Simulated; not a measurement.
# Ge2LaHg2, PBE: a self-consistent calculation at fixed positions

Program: an electronic-structure code (development build), plane waves with its own PAW datasets. The cell is a known structure type with other elements put in, at an estimated volume. It was generated, and needn't be a real material.

## Input

Lengths are in Å, energies in eV and positions fractional. Keys for the starting density, mixing and convergence are left out.

```yaml
crystal:
  lattice:
    - [0.0, 4.67272, 0.0]
    - [4.67272, 0.0, 0.0]
    - [2.33636, 2.33636, -5.99604]
  atoms:
    - { symbol: Ge, position: [0.75, 0.25, 0.5] }
    - { symbol: Ge, position: [0.25, 0.75, 0.5] }
    - { symbol: La, position: [0.0, 0.0, 0.0] }
    - { symbol: Hg, position: [0.378, 0.378, 0.244] }
    - { symbol: Hg, position: [0.622, 0.622, 0.756] }
kpoints:
  mp_grid: { grid: [4, 4, 3], shift: [0.5, 0.5, 0.0] }
magnetization:
  spin_polarized: false
scf:
  occupations: { method: gaussian, width: 0.1175 }
  lower_state_search: "off"
hamiltonian:
  pseudopotentials: { kind: paw }
  xc: pbe
basis:
  ecutwfc: 420
```

## Result

- Free energy: -42467.8038 eV per cell, -8493.5608 eV per atom (its zero depends on the PAW datasets)
- Energy extrapolated to zero smearing: -42467.7913 eV per cell
- Valence electrons: 79
- k-points at the start of the run: 16
- Spin: not polarised

Electrons near each atom are the smooth valence density's integral over a sphere (radii in Å: Ge 1.40, La 1.40, Hg 1.40). The spheres may overlap, only waves up to 11 Å⁻¹ are summed, and the values aren't ionic charges.

| Atom | Electrons |
|---|---|
| Ge 1 | 12.72 |
| Ge 2 | 12.72 |
| La 3 | 8.11 |
| Hg 4 | 18.64 |
| Hg 5 | 18.64 |

Long-wave Fourier components of the smooth valence density, as its integral over the cell times exp(-iG·r), in electrons:

| h k l | d, Å | Re | Im |
|---|---|---|---|
| 0 0 1 | 5.996 | -15.6 | 0.00 |
| 0 1 0 | 4.354 | -16.4 | 0.00 |
| 0 1 1 | 4.354 | -16.4 | 0.00 |
| 1 0 0 | 4.354 | -16.4 | 0.00 |
| 1 0 1 | 4.354 | -16.4 | 0.00 |
| 1 1 1 | 3.304 | 11.1 | 0.00 |
| 1 -1 0 | 3.304 | 11.1 | 0.00 |
| 0 1 2 | 3.038 | 20.8 | 0.00 |
| 0 1 -1 | 3.038 | 20.8 | 0.00 |
| 1 0 2 | 3.038 | 20.8 | 0.00 |
| 1 0 -1 | 3.038 | 20.8 | 0.00 |
| 0 0 2 | 2.998 | -1.74 | 0.00 |
| 1 1 0 | 2.894 | 23.5 | 0.00 |
| 1 1 2 | 2.894 | 23.5 | 0.00 |

This state isn't known to be the ground state.
